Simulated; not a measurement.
# SnF2N2H4, a composed functional: a self-consistent calculation at fixed positions

Program: an electronic-structure code (development build), plane waves with its own PAW datasets. The cell is strained, with displaced atoms. It was generated, and needn't be a real material.

## Input

Lengths are in Å, energies in eV and positions fractional. Keys for the starting density, mixing and convergence are left out.

```yaml
crystal:
  lattice:
    - [-0.002479, 3.229292, -0.006157]
    - [5.300167, -1.618726, -0.03389]
    - [1.386554, 0.008155, -4.819953]
  atoms:
    - { symbol: Sn, position: [0.006735, 0.01228, 0.997332] }
    - { symbol: F, position: [0.904787, 0.759193, 0.764232] }
    - { symbol: F, position: [0.151391, 0.228323, 0.255767] }
    - { symbol: "N", position: [0.612876, 0.211281, 0.756688] }
    - { symbol: "N", position: [0.396022, 0.791795, 0.21842] }
    - { symbol: H, position: [0.63104, 0.222287, 0.572761] }
    - { symbol: H, position: [0.391082, 0.776941, 0.437308] }
    - { symbol: H, position: [0.724258, 0.390887, 0.785002] }
    - { symbol: H, position: [0.28533, 0.602093, 0.218946] }
kpoints:
  mp_grid: { grid: [6, 4, 4], shift: [0.5, 0.0, 0.5] }
magnetization:
  spin_polarized: false
scf:
  occupations: { method: gaussian, width: 0.0188 }
  lower_state_search: "off"
hamiltonian:
  pseudopotentials: { kind: paw }
  xc:
    exchange: { pbe: { weight: 1.0, kappa: 0.838, mu: 0.2023 } }
    correlation: lyp
basis:
  ecutwfc: 420
```

## Result

- Free energy: -8454.4345 eV per cell, -939.3816 eV per atom (its zero depends on the PAW datasets)
- Energy extrapolated to zero smearing: -8454.4345 eV per cell
- Valence electrons: 42
- k-points at the start of the run: 48
- Spin: not polarised

Electrons near each atom are the smooth valence density's integral over a sphere (radii in Å: Sn 1.40, F 0.96, N 1.02, H 0.66). The spheres may overlap, only waves up to 11 Å⁻¹ are summed, and the values aren't ionic charges.

| Atom | Electrons |
|---|---|
| Sn 1 | 12.83 |
| F 2 | 6.72 |
| F 3 | 6.74 |
| N 4 | 5.53 |
| N 5 | 5.36 |
| H 6 | 1.18 |
| H 7 | 0.85 |
| H 8 | 0.98 |
| H 9 | 0.98 |

Long-wave Fourier components of the smooth valence density, as its integral over the cell times exp(-iG·r), in electrons:

| h k l | d, Å | Re | Im |
|---|---|---|---|
| 0 1 0 | 5.082 | 13.5 | -0.80 |
| 0 0 1 | 4.810 | 11.1 | 0.31 |
| 0 1 1 | 4.125 | 6.87 | 0.28 |
| 0 1 -1 | 3.085 | 11.1 | 0.90 |
| 1 -1 0 | 3.080 | 9.43 | -1.38 |
| 1 0 0 | 3.075 | 9.48 | -1.50 |
| 1 0 1 | 2.703 | -4.75 | 1.22 |
| 1 -1 -1 | 2.696 | -3.89 | 1.59 |
| 0 2 1 | 2.567 | 7.30 | -0.97 |
| 0 2 0 | 2.541 | -8.82 | -1.75 |
| 1 -1 1 | 2.502 | 17.6 | -1.42 |
| 1 0 -1 | 2.492 | 18.6 | -1.57 |
| 0 1 2 | 2.460 | 5.59 | -0.09 |
| 0 0 2 | 2.405 | -8.55 | 0.54 |

This state isn't known to be the ground state.
